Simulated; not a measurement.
# BaTiO3, LC-ωPBE: a self-consistent calculation at fixed positions

Program: an electronic-structure code (development build), plane waves with its own PAW datasets. The cell is strained, with displaced atoms. It was generated, and needn't be a real material.

## Input

Lengths are in Å, energies in eV and positions fractional. Keys for the starting density, mixing and convergence are left out.

```yaml
crystal:
  lattice:
    - [4.086791, -0.021894, 0.001065]
    - [-0.010269, 4.141784, 0.000166]
    - [0.012628, 0.011851, 4.113116]
  atoms:
    - { symbol: Ba, position: [0.01162, 0.991539, 0.998141] }
    - { symbol: Ti, position: [0.481243, 0.494027, 0.477661], spin: 1.0 }
    - { symbol: O, position: [0.503315, 0.507739, 0.008881] }
    - { symbol: O, position: [0.032116, 0.508762, 0.50843] }
    - { symbol: O, position: [0.510912, 0.013358, 0.51022] }
kpoints:
  mp_grid: { grid: [3, 3, 3], shift: [0, 0, 0] }
magnetization:
  spin_polarized: true
scf:
  occupations: { method: fermi_dirac }
hamiltonian:
  pseudopotentials: { kind: paw }
  xc: lc_wpbe
basis:
  ecutwfc: 420
```

## Result

The hybrid ran on the mesh above. Its free energy and density were then corrected to a 5×4×5 mesh, by adding the change that a PBE run showed between the two meshes.

- Free energy: -10160.2751 eV per cell, -2032.0550 eV per atom (its zero depends on the PAW datasets)
- Valence electrons: 40
- k-points at the start of the run: 14
- Spin: collinear, with every site's spin moment under 0.01 μB

Electrons near each atom are the smooth valence density's integral over a sphere (radii in Å: Ba 1.40, Ti 1.40, O 0.95). The spheres may overlap, only waves up to 11 Å⁻¹ are summed, and the values aren't ionic charges.

| Atom | Electrons |
|---|---|
| Ba 1 | 7.35 |
| Ti 2 | 11.44 |
| O 3 | 5.71 |
| O 4 | 5.73 |
| O 5 | 5.70 |

Long-wave Fourier components of the smooth valence density, as its integral over the cell times exp(-iG·r), in electrons:

| h k l | d, Å | Re | Im |
|---|---|---|---|
| 0 1 0 | 4.142 | -8.47 | 0.05 |
| 0 0 1 | 4.113 | -8.39 | -0.84 |
| 1 0 0 | 4.087 | -8.57 | -2.03 |
| 0 1 1 | 2.923 | 5.57 | 2.13 |
| 1 -1 0 | 2.920 | 5.63 | 0.89 |
| 0 1 -1 | 2.914 | 5.56 | -0.54 |
| 1 0 1 | 2.904 | 5.49 | 2.50 |
| 1 1 0 | 2.898 | 5.69 | 2.56 |
| 1 0 -1 | 2.894 | 5.61 | 0.08 |
| 1 -1 1 | 2.382 | 7.57 | -2.57 |
| 1 -1 -1 | 2.381 | 7.48 | 0.34 |
| 1 1 1 | 2.374 | 7.42 | -4.19 |
| 1 1 -1 | 2.364 | 7.33 | -1.31 |
| 0 2 0 | 2.071 | 15.5 | -0.72 |

This state isn't known to be the ground state. A hybrid can settle in a wrong state on a partly filled d or f shell, so these values are doubtful.
